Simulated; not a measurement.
# LiO2Si, r2SCAN: a self-consistent calculation at fixed positions

Program: an electronic-structure code (development build), plane waves with its own PAW datasets. The system is an isolated atom, molecule or cluster in a periodic box.

## Input

Lengths are in Å, energies in eV and positions fractional. Keys for the starting density, mixing and convergence are left out.

```yaml
crystal:
  lattice:
    - [18.747404, 0.0, 0.0]
    - [0.0, 18.747404, 0.0]
    - [0.0, 0.0, 18.747404]
  atoms:
    - { symbol: Li, position: [0.5, 0.5, 0.5] }
    - { symbol: O, position: [0.553878633, 0.580899903, 0.546573137] }
    - { symbol: Si, position: [0.61707656, 0.61707656, 0.5] }
    - { symbol: O, position: [0.580899903, 0.680274487, 0.453426863] }
kpoints:
  mp_grid: { grid: [1, 1, 1], shift: [0.0, 0.0, 0.0] }
magnetization:
  spin_polarized: true
scf:
  occupations: { method: gaussian, width: 0.0235 }
hamiltonian:
  pseudopotentials: { kind: paw }
  xc: r2scan
basis:
  ecutwfc: 500
```

## Result

- Free energy: -1979.1102 eV per cell, -494.7775 eV per atom (its zero depends on the PAW datasets)
- Energy extrapolated to zero smearing: -1979.1102 eV per cell
- Valence electrons: 19
- k-points at the start of the run: 1
- Spin: collinear
- Total spin moment of the cell: about 1.0 μB

Electrons near each atom are the smooth valence density's integral over a sphere (radii in Å: Li 1.40, O 0.95, Si 1.40). The spheres may overlap, only waves up to 11 Å⁻¹ are summed, and the values aren't ionic charges. The spin moments are the program's own, from other spheres that don't overlap.

| Atom | Electrons | Spin moment, μB |
|---|---|---|
| Li 1 | 2.37 | 0.00 |
| O 2 | 5.73 | 0.12 |
| Si 3 | 4.95 | 0.05 |
| O 4 | 5.63 | 0.26 |

Long-wave Fourier components of the smooth valence density, as its integral over the cell times exp(-iG·r), in electrons:

| h k l | d, Å | Re | Im |
|---|---|---|---|
| 0 0 1 | 18.747 | -18.2 | 0.01 |
| 0 1 0 | 18.747 | -13.3 | 11.4 |
| 1 0 0 | 18.747 | -16.6 | 7.71 |
| 0 1 1 | 13.256 | 13.5 | -11.7 |
| 0 1 -1 | 13.256 | 11.9 | -9.96 |
| 1 0 1 | 13.256 | 16.2 | -7.50 |
| 1 0 -1 | 13.256 | 15.6 | -7.19 |
| 1 1 0 | 13.256 | 6.39 | -14.6 |
| 1 -1 0 | 13.256 | 17.1 | 4.78 |
| 1 1 1 | 10.824 | -6.63 | 15.3 |
| 1 1 -1 | 10.824 | -5.69 | 12.5 |
| 1 -1 1 | 10.824 | -15.6 | -4.19 |
| 1 -1 -1 | 10.824 | -17.2 | -4.86 |
| 0 0 2 | 9.374 | 15.8 | -0.03 |

This state isn't known to be the ground state.
